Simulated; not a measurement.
# Na2C4Ag2N4, a composed functional: a self-consistent calculation at fixed positions

Program: an electronic-structure code (development build), plane waves with its own PAW datasets. The cell is disordered. It was generated, and needn't be a real material.

## Input

Lengths are in Å, energies in eV and positions fractional. Keys for the starting density, mixing and convergence are left out.

```yaml
crystal:
  lattice:
    - [6.332016, -0.782468, -0.480547]
    - [-0.749347, 6.275585, 0.497698]
    - [-0.387036, 0.0792, 6.015015]
  atoms:
    - { symbol: Na, position: [0.390253, 0.029106, 0.626183] }
    - { symbol: Na, position: [0.925221, 0.439756, 0.753904] }
    - { symbol: C, position: [0.6255, 0.895724, 0.173198] }
    - { symbol: C, position: [0.800625, 0.081881, 0.466776] }
    - { symbol: C, position: [0.976608, 0.851963, 0.371128] }
    - { symbol: C, position: [0.955222, 0.899848, 0.755251] }
    - { symbol: Ag, position: [0.744767, 0.458268, 0.225056] }
    - { symbol: Ag, position: [0.218008, 0.14303, 0.088786] }
    - { symbol: "N", position: [0.291892, 0.489701, 0.524995] }
    - { symbol: "N", position: [0.490164, 0.433091, 0.834681] }
    - { symbol: "N", position: [0.370355, 0.615613, 0.05422] }
    - { symbol: "N", position: [0.66482, 0.72014, 0.51062] }
kpoints:
  mp_grid: { grid: [3, 3, 3], shift: [0.0, 0.0, 0.5] }
magnetization:
  spin_polarized: false
scf:
  occupations: { method: fermi_dirac }
  lower_state_search: "off"
hamiltonian:
  pseudopotentials: { kind: paw }
  xc: { exchange: rpw86, correlation: none }
basis:
  ecutwfc: 420
```

## Result

- Free energy: -20602.5618 eV per cell, -1716.8801 eV per atom (its zero depends on the PAW datasets)
- Energy extrapolated to zero smearing: -20602.4396 eV per cell
- Valence electrons: 92
- k-points at the start of the run: 14
- Spin: not polarised

Electrons near each atom are the smooth valence density's integral over a sphere (radii in Å: Na 1.40, C 1.06, Ag 1.40, N 1.02). The spheres may overlap, only waves up to 11 Å⁻¹ are summed, and the values aren't ionic charges.

| Atom | Electrons |
|---|---|
| Na 1 | 8.14 |
| Na 2 | 8.16 |
| C 3 | 2.97 |
| C 4 | 3.10 |
| C 5 | 3.07 |
| C 6 | 3.02 |
| Ag 7 | 17.73 |
| Ag 8 | 17.72 |
| N 9 | 4.14 |
| N 10 | 4.22 |
| N 11 | 4.17 |
| N 12 | 4.21 |

Long-wave Fourier components of the smooth valence density, as its integral over the cell times exp(-iG·r), in electrons:

| h k l | d, Å | Re | Im |
|---|---|---|---|
| 1 0 0 | 6.160 | -1.90 | 1.85 |
| 0 1 0 | 6.134 | -7.77 | -11.5 |
| 0 0 1 | 5.955 | 5.05 | -11.2 |
| 1 -1 0 | 4.965 | 11.8 | -18.3 |
| 1 0 -1 | 4.564 | -7.63 | -12.6 |
| 0 1 1 | 4.425 | -5.31 | -7.72 |
| 0 1 -1 | 4.136 | 1.18 | -14.4 |
| 1 -1 -1 | 4.134 | 19.0 | 2.75 |
| 1 0 1 | 4.045 | 9.73 | -10.2 |
| 1 1 0 | 3.914 | -8.61 | -23.8 |
| 1 -1 1 | 3.558 | 1.28 | -14.5 |
| 1 1 -1 | 3.322 | 12.5 | -6.89 |
| 1 1 1 | 3.222 | -11.2 | -15.4 |
| 2 0 0 | 3.080 | -18.6 | 9.38 |

This state isn't known to be the ground state.
